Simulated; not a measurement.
# Si4Eu2Pt4, PBE +U: a self-consistent calculation at fixed positions

Program: an electronic-structure code (development build), plane waves with its own PAW datasets. The cell is a known structure type with other elements put in, at an estimated volume. It was generated, and needn't be a real material.

## Input

Lengths are in Å, energies in eV and positions fractional. Keys for the starting density, mixing and convergence are left out.

```yaml
crystal:
  lattice:
    - [4.26946157, 4.26946157, 0.0]
    - [-4.26946157, 4.26946157, 0.0]
    - [2.13473078, 2.13473078, -5.18080917]
  atoms:
    - { symbol: Si, position: [0.37, 0.0, 0.26] }
    - { symbol: Si, position: [0.87, 0.5, 0.26] }
    - { symbol: Si, position: [0.13, 0.5, 0.74] }
    - { symbol: Si, position: [0.63, 0.0, 0.74] }
    - { symbol: Eu, position: [0.0, 0.0, 0.0] }
    - { symbol: Eu, position: [0.5, 0.5, 0.0] }
    - { symbol: Pt, position: [0.0, 0.75, 0.5] }
    - { symbol: Pt, position: [0.5, 0.25, 0.5] }
    - { symbol: Pt, position: [0.0, 0.25, 0.5] }
    - { symbol: Pt, position: [0.5, 0.75, 0.5] }
kpoints:
  mp_grid: { grid: [4, 3, 4], shift: [0.0, 0.0, 0.0] }
magnetization:
  spin_polarized: true
scf:
  occupations: { method: tetrahedron }
hamiltonian:
  pseudopotentials: { kind: paw }
  xc: pbe
  hubbard:
    projectors: all-electron-ortho-atomic
    sites: [{ species: Eu, l: f, u_eff: 4.78 }]
basis:
  ecutwfc: 420
```

## Result

- Free energy: -70176.6112 eV per cell, -7017.6611 eV per atom (its zero depends on the PAW datasets)
- Valence electrons: 122
- k-points at the start of the run: 26 (the crystal's symmetry wasn't imposed)
- Spin: collinear
- Total spin moment of the cell: about 0.0 μB

Electrons near each atom are the smooth valence density's integral over a sphere (radii in Å: Si 1.40, Eu 1.40, Pt 1.40). The spheres may overlap, only waves up to 11 Å⁻¹ are summed, and the values aren't ionic charges. The spin moments are the program's own, from other spheres that don't overlap.

| Atom | Electrons | Spin moment, μB |
|---|---|---|
| Si 1 | 3.60 | 0.00 |
| Si 2 | 3.60 | 0.00 |
| Si 3 | 3.60 | 0.00 |
| Si 4 | 3.60 | 0.00 |
| Eu 5 | 14.86 | -6.90 |
| Eu 6 | 14.86 | 6.90 |
| Pt 7 | 17.14 | 0.00 |
| Pt 8 | 17.14 | 0.00 |
| Pt 9 | 17.14 | 0.00 |
| Pt 10 | 17.14 | 0.00 |

Long-wave Fourier components of the smooth valence density, as its integral over the cell times exp(-iG·r), in electrons:

| h k l | d, Å | Re | Im |
|---|---|---|---|
| 0 0 1 | 5.181 | -33.5 | 0.00 |
| 1 1 0 | 3.947 | 18.7 | 0.00 |
| 1 -1 0 | 3.947 | 18.7 | 0.00 |
| 1 1 1 | 3.947 | 18.7 | 0.00 |
| 1 -1 1 | 3.947 | 18.7 | 0.00 |
| 0 2 0 | 3.019 | -19.8 | 0.00 |
| 2 0 1 | 3.019 | -19.9 | 0.00 |
| 1 1 -1 | 2.685 | 19.8 | 0.00 |
| 1 -1 -1 | 2.685 | 19.8 | 0.00 |
| 1 1 2 | 2.685 | 19.8 | 0.00 |
| 1 -1 2 | 2.685 | 19.8 | 0.00 |
| 2 0 0 | 2.608 | 54.4 | 0.00 |
| 0 2 1 | 2.608 | 54.4 | 0.00 |
| 0 2 -1 | 2.608 | 54.4 | 0.00 |

This state isn't known to be the ground state.
